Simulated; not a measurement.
# Ba3Cd2B4, a composed functional: a self-consistent calculation at fixed positions

Program: an electronic-structure code (development build), plane waves with its own PAW datasets. The cell is a known structure type with other elements put in, at an estimated volume, with no exact symmetry. It was generated, and needn't be a real material.

## Input

Lengths are in Å, energies in eV and positions fractional. Keys for the starting density, mixing and convergence are left out.

```yaml
crystal:
  lattice:
    - [-0.02319623, 4.21058092, 0.19259614]
    - [7.4475399, -2.14778791, -0.16693598]
    - [2.47865272, -0.29530527, -6.11637208]
  atoms:
    - { symbol: Ba, position: [0.157857, 0.288982, 0.408924] }
    - { symbol: Ba, position: [0.896525, 0.741791, 0.599251] }
    - { symbol: Ba, position: [0.981996, 0.995917, 0.006961] }
    - { symbol: Cd, position: [0.344063, 0.662107, 0.985378] }
    - { symbol: Cd, position: [0.666548, 0.345486, 0.02974] }
    - { symbol: B, position: [0.231477, 0.426486, 0.816779] }
    - { symbol: B, position: [0.778054, 0.591863, 0.180605] }
    - { symbol: B, position: [0.51529, 0.006774, 0.676847] }
    - { symbol: B, position: [0.486018, 0.995661, 0.312343] }
kpoints:
  mp_grid: { grid: [5, 3, 3], shift: [0.5, 0.5, 0.5] }
magnetization:
  spin_polarized: false
scf:
  occupations: { method: fermi_dirac }
  lower_state_search: "off"
hamiltonian:
  pseudopotentials: { kind: paw }
  xc:
    exchange: { pbe: { weight: 1.0, kappa: 0.649, mu: 0.2782 } }
    correlation: pbe
basis:
  ecutwfc: 420
```

## Result

- Free energy: -35207.8378 eV per cell, -3911.9820 eV per atom (its zero depends on the PAW datasets)
- Energy extrapolated to zero smearing: -35207.7241 eV per cell
- Valence electrons: 82
- k-points at the start of the run: 23
- Spin: not polarised

Electrons near each atom are the smooth valence density's integral over a sphere (radii in Å: Ba 1.40, Cd 1.40, B 1.15). The spheres may overlap, only waves up to 11 Å⁻¹ are summed, and the values aren't ionic charges.

| Atom | Electrons |
|---|---|
| Ba 1 | 7.47 |
| Ba 2 | 7.49 |
| Ba 3 | 7.52 |
| Cd 4 | 19.06 |
| Cd 5 | 19.00 |
| B 6 | 2.43 |
| B 7 | 2.51 |
| B 8 | 2.36 |
| B 9 | 2.35 |

Long-wave Fourier components of the smooth valence density, as its integral over the cell times exp(-iG·r), in electrons:

| h k l | d, Å | Re | Im |
|---|---|---|---|
| 0 1 0 | 6.864 | -13.7 | 1.14 |
| 0 0 1 | 6.073 | 30.6 | -1.75 |
| 0 1 1 | 5.785 | -23.6 | 2.22 |
| 1 0 0 | 4.042 | -7.76 | -0.06 |
| 1 -1 0 | 3.986 | -4.20 | 0.11 |
| 0 1 -1 | 3.869 | -6.03 | -0.19 |
| 1 -1 -1 | 3.686 | -7.90 | 0.74 |
| 0 2 1 | 3.649 | 1.80 | -0.92 |
| 0 2 0 | 3.432 | -10.7 | 2.11 |
| 1 0 1 | 3.404 | -11.4 | 2.84 |
| 1 0 -1 | 3.326 | -16.7 | 0.61 |
| 0 1 2 | 3.284 | -9.58 | 1.02 |
| 1 -2 -1 | 3.173 | 32.4 | 1.98 |
| 1 1 0 | 3.131 | 20.7 | 0.69 |

This state isn't known to be the ground state.
